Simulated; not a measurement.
# Pt3Lu, r2SCAN: a self-consistent calculation at fixed positions

Program: an electronic-structure code (development build), plane waves with its own PAW datasets. The cell is strained, with displaced atoms. It was generated, and needn't be a real material.

## Input

Lengths are in Å, energies in eV and positions fractional. Keys for the starting density, mixing and convergence are left out.

```yaml
crystal:
  lattice:
    - [3.956731, 0.105427, 0.178534]
    - [0.105427, 4.094542, 0.011713]
    - [0.178534, 0.011713, 4.189388]
  atoms:
    - { symbol: Pt, position: [0.999341, 0.499489, 0.494809] }
    - { symbol: Pt, position: [0.496952, 0.001945, 0.502097] }
    - { symbol: Pt, position: [0.486739, 0.499877, 0.013433] }
    - { symbol: Lu, position: [0.995185, 0.999585, 0.018359] }
kpoints:
  mp_grid: { grid: [5, 5, 4], shift: [0.5, 0.5, 0.5] }
magnetization:
  spin_polarized: false
scf:
  occupations: { method: fermi_dirac }
  lower_state_search: "off"
hamiltonian:
  pseudopotentials: { kind: paw }
  xc: r2scan
basis:
  ecutwfc: 500
```

## Result

- Free energy: -52358.2362 eV per cell, -13089.5590 eV per atom (its zero depends on the PAW datasets)
- Energy extrapolated to zero smearing: -52358.1898 eV per cell
- Valence electrons: 79
- k-points at the start of the run: 50
- Spin: not polarised

Electrons near each atom are the smooth valence density's integral over a sphere (radii in Å: Pt 1.40, Lu 1.40). The spheres may overlap, only waves up to 11 Å⁻¹ are summed, and the values aren't ionic charges.

| Atom | Electrons |
|---|---|
| Pt 1 | 17.07 |
| Pt 2 | 17.07 |
| Pt 3 | 17.08 |
| Lu 4 | 23.14 |

Long-wave Fourier components of the smooth valence density, as its integral over the cell times exp(-iG·r), in electrons:

| h k l | d, Å | Re | Im |
|---|---|---|---|
| 0 0 1 | 4.177 | 6.21 | -3.76 |
| 0 1 0 | 4.090 | 6.37 | -0.17 |
| 1 0 0 | 3.942 | 6.40 | -0.71 |
| 1 0 1 | 3.001 | 6.28 | -1.81 |
| 0 1 1 | 2.926 | 6.24 | -0.38 |
| 0 1 -1 | 2.919 | 6.22 | 0.78 |
| 1 1 0 | 2.915 | 6.28 | 1.30 |
| 1 -1 0 | 2.767 | 6.27 | 0.96 |
| 1 0 -1 | 2.749 | 6.26 | 1.31 |
| 1 1 1 | 2.468 | 41.3 | -0.95 |
| 1 -1 1 | 2.373 | 39.5 | -0.86 |
| 1 1 -1 | 2.320 | 38.2 | 3.42 |
| 1 -1 -1 | 2.246 | 36.7 | 3.36 |
| 0 0 2 | 2.088 | 33.2 | -3.87 |

This state isn't known to be the ground state.
